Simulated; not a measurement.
# F6KYCs2, a composed functional: a self-consistent calculation at fixed positions

Program: an electronic-structure code (development build), plane waves with its own PAW datasets. The cell is strained, with displaced atoms. It was generated, and needn't be a real material.

## Input

Lengths are in Å, energies in eV and positions fractional. Keys for the starting density, mixing and convergence are left out.

```yaml
crystal:
  lattice:
    - [0.05396, 4.775654, 4.60237]
    - [4.619331, -0.027136, 4.683466]
    - [4.685835, 4.923254, -0.09364]
  atoms:
    - { symbol: F, position: [0.774359, 0.233589, 0.227172] }
    - { symbol: F, position: [0.205367, 0.783447, 0.248595] }
    - { symbol: F, position: [0.235588, 0.750649, 0.774418] }
    - { symbol: F, position: [0.770691, 0.235548, 0.771288] }
    - { symbol: F, position: [0.241979, 0.213538, 0.777518] }
    - { symbol: F, position: [0.753899, 0.782199, 0.239415] }
    - { symbol: K, position: [0.532356, 0.4846, 0.478507] }
    - { symbol: "Y", position: [0.000416, 0.008399, 0.00402] }
    - { symbol: Cs, position: [0.234102, 0.254859, 0.253555] }
    - { symbol: Cs, position: [0.751781, 0.717071, 0.780918] }
kpoints:
  mp_grid: { grid: [4, 4, 3], shift: [0.0, 0.5, 0.0] }
magnetization:
  spin_polarized: false
scf:
  occupations: { method: methfessel_paxton, width: 0.0159 }
  lower_state_search: "off"
hamiltonian:
  pseudopotentials: { kind: paw }
  xc: { exchange: r2scan, correlation: pbe }
basis:
  ecutwfc: 500
```

## Result

- Free energy: -21649.4819 eV per cell, -2164.9482 eV per atom (its zero depends on the PAW datasets)
- Energy extrapolated to zero smearing: -21649.4819 eV per cell
- Valence electrons: 80
- k-points at the start of the run: 24
- Spin: not polarised

Electrons near each atom are the smooth valence density's integral over a sphere (radii in Å: F 0.96, K 1.40, Y 1.40, Cs 1.40). The spheres may overlap, only waves up to 11 Å⁻¹ are summed, and the values aren't ionic charges.

| Atom | Electrons |
|---|---|
| F 1 | 6.80 |
| F 2 | 6.75 |
| F 3 | 6.74 |
| F 4 | 6.75 |
| F 5 | 6.77 |
| F 6 | 6.76 |
| K 7 | 7.93 |
| Y 8 | 9.06 |
| Cs 9 | 6.69 |
| Cs 10 | 6.69 |

Long-wave Fourier components of the smooth valence density, as its integral over the cell times exp(-iG·r), in electrons:

| h k l | d, Å | Re | Im |
|---|---|---|---|
| 0 0 1 | 5.569 | 6.62 | -1.42 |
| 0 1 0 | 5.467 | 5.09 | -1.23 |
| 1 1 1 | 5.428 | 5.14 | -0.91 |
| 1 0 0 | 5.347 | 6.55 | 1.59 |
| 1 0 1 | 4.859 | 17.0 | -1.14 |
| 1 1 0 | 4.687 | 16.9 | -2.47 |
| 0 1 1 | 4.625 | 16.3 | -1.50 |
| 0 1 -1 | 3.437 | 7.96 | 0.95 |
| 1 1 2 | 3.393 | 7.55 | -0.11 |
| 2 1 1 | 3.314 | 7.46 | -1.32 |
| 1 -1 0 | 3.308 | 7.26 | -2.20 |
| 1 0 -1 | 3.295 | 6.69 | 0.53 |
| 1 2 1 | 3.289 | 7.27 | -1.12 |
| 1 0 2 | 2.959 | -0.76 | -0.49 |

This state isn't known to be the ground state.
